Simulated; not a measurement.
# F8Sc2Li2, PBE: a self-consistent calculation at fixed positions

Program: an electronic-structure code (development build), plane waves with its own PAW datasets. The cell is strained, with displaced atoms. It was generated, and needn't be a real material.

## Input

Lengths are in Å, energies in eV and positions fractional. Keys for the starting density, mixing and convergence are left out.

```yaml
crystal:
  lattice:
    - [-0.008562, 4.962205, -0.01369]
    - [4.993772, -0.008562, -0.00796]
    - [2.500656, 2.490668, -4.950123]
  atoms:
    - { symbol: F, position: [0.134208, 0.339359, 0.924476] }
    - { symbol: F, position: [0.855172, 0.986853, 0.415896] }
    - { symbol: F, position: [0.463767, 0.738178, 0.948393] }
    - { symbol: F, position: [0.276418, 0.662284, 0.352359] }
    - { symbol: F, position: [0.844453, 0.634879, 0.113105] }
    - { symbol: F, position: [0.176711, 0.038511, 0.563376] }
    - { symbol: F, position: [0.535615, 0.285581, 0.062126] }
    - { symbol: F, position: [0.762474, 0.384559, 0.574271] }
    - { symbol: Sc, position: [0.885831, 0.654544, 0.747698] }
    - { symbol: Sc, position: [0.109165, 0.381908, 0.252439] }
    - { symbol: Li, position: [0.41007, 0.13953, 0.738442] }
    - { symbol: Li, position: [0.600751, 0.876901, 0.255517] }
kpoints:
  mp_grid: { grid: [4, 4, 4], shift: [0.0, 0.0, 0.5] }
magnetization:
  spin_polarized: false
scf:
  occupations: { method: fermi_dirac }
  lower_state_search: "off"
hamiltonian:
  pseudopotentials: { kind: paw }
  xc: pbe
basis:
  ecutwfc: 420
```

## Result

- Free energy: -11166.9434 eV per cell, -930.5786 eV per atom (its zero depends on the PAW datasets)
- Energy extrapolated to zero smearing: -11166.9434 eV per cell
- Valence electrons: 84
- k-points at the start of the run: 32
- Spin: not polarised

Electrons near each atom are the smooth valence density's integral over a sphere (radii in Å: F 0.96, Sc 1.40, Li 1.40). The spheres may overlap, only waves up to 11 Å⁻¹ are summed, and the values aren't ionic charges.

| Atom | Electrons |
|---|---|
| F 1 | 6.76 |
| F 2 | 6.80 |
| F 3 | 6.79 |
| F 4 | 6.79 |
| F 5 | 6.78 |
| F 6 | 6.78 |
| F 7 | 6.78 |
| F 8 | 6.79 |
| Sc 9 | 9.91 |
| Sc 10 | 10.42 |
| Li 11 | 3.73 |
| Li 12 | 4.13 |

Long-wave Fourier components of the smooth valence density, as its integral over the cell times exp(-iG·r), in electrons:

| h k l | d, Å | Re | Im |
|---|---|---|---|
| 0 0 1 | 4.939 | 1.13 | -4.78 |
| 0 1 1 | 4.463 | -13.3 | 3.15 |
| 0 1 0 | 4.451 | -12.5 | 0.72 |
| 1 0 1 | 4.444 | -15.3 | -1.30 |
| 1 0 0 | 4.424 | 10.0 | 0.17 |
| 1 -1 0 | 3.526 | 0.52 | -0.49 |
| 1 1 1 | 3.514 | -6.29 | -0.86 |
| 1 -1 1 | 2.872 | 15.3 | 4.53 |
| 1 1 2 | 2.872 | 10.9 | -2.98 |
| 1 -1 -1 | 2.868 | -13.0 | 0.13 |
| 1 1 0 | 2.855 | -9.66 | -3.40 |
| 0 1 2 | 2.753 | -1.31 | -3.19 |
| 1 0 2 | 2.751 | 3.86 | 1.89 |
| 0 1 -1 | 2.745 | -11.4 | -1.48 |

This state isn't known to be the ground state.
